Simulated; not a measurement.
# WCu2S4, LDA: a self-consistent calculation at fixed positions

Program: an electronic-structure code (development build), plane waves with its own PAW datasets. The cell matches entry 7117863 of the Crystallography Open Database, at 0.992 times its volume per atom.

## Input

Lengths are in Å, energies in eV and positions fractional. Keys for the starting density, mixing and convergence are left out.

```yaml
crystal:
  lattice:
    - [-2.71511241, 2.71511241, 5.02135311]
    - [2.71511241, -2.71511241, 5.02135311]
    - [2.71511241, 2.71511241, -5.02135311]
  atoms:
    - { symbol: W, position: [0.0, 0.0, 0.0] }
    - { symbol: Cu, position: [0.0, 0.5, 0.5] }
    - { symbol: Cu, position: [0.5, 0.0, 0.5] }
    - { symbol: S, position: [0.357, 0.357, 0.4762] }
    - { symbol: S, position: [0.643, 0.1192, 0.0] }
    - { symbol: S, position: [0.8808, 0.8808, 0.5238] }
    - { symbol: S, position: [0.1192, 0.643, 0.0] }
kpoints:
  mp_grid: { grid: [4, 4, 5], shift: [0.5, 0.5, 0.0] }
magnetization:
  spin_polarized: true
scf:
  occupations: { method: fermi_dirac }
hamiltonian:
  pseudopotentials: { kind: paw }
  xc: lda
total_charge: 1
basis:
  ecutwfc: 420
```

## Result

- Free energy: -26728.7901 eV per cell, -3818.3986 eV per atom (its zero depends on the PAW datasets)
- Energy extrapolated to zero smearing: -26728.7162 eV per cell
- Valence electrons: 75
- k-points at the start of the run: 26
- Spin: collinear, with every site's spin moment under 0.01 μB

Electrons near each atom are the smooth valence density's integral over a sphere (radii in Å: W 1.40, Cu 1.40, S 1.32). The spheres may overlap, only waves up to 11 Å⁻¹ are summed, and the values aren't ionic charges.

| Atom | Electrons |
|---|---|
| W 1 | 13.10 |
| Cu 2 | 18.89 |
| Cu 3 | 18.89 |
| S 4 | 5.43 |
| S 5 | 5.43 |
| S 6 | 5.43 |
| S 7 | 5.43 |

Long-wave Fourier components of the smooth valence density, as its integral over the cell times exp(-iG·r), in electrons:

| h k l | d, Å | Re | Im |
|---|---|---|---|
| 1 1 -1 | 5.021 | 46.1 | 0.00 |
| 0 1 0 | 4.777 | 11.4 | 0.00 |
| 0 1 -1 | 4.777 | 11.4 | 0.00 |
| 1 0 0 | 4.777 | 11.4 | 0.00 |
| 1 0 -1 | 4.777 | 11.4 | 0.00 |
| 0 0 1 | 3.840 | -22.5 | 0.00 |
| 1 -1 0 | 3.840 | -22.5 | 0.00 |
| 1 1 0 | 3.050 | -21.8 | 10.4 |
| 0 2 -1 | 3.050 | -21.8 | -10.4 |
| 2 0 -1 | 3.050 | -21.8 | -10.4 |
| 1 1 -2 | 3.050 | -21.8 | 10.4 |
| 1 2 -1 | 2.850 | 6.42 | 0.00 |
| 1 2 -2 | 2.850 | 6.42 | 0.00 |
| 2 1 -1 | 2.850 | 6.42 | 0.00 |

This state isn't known to be the ground state.
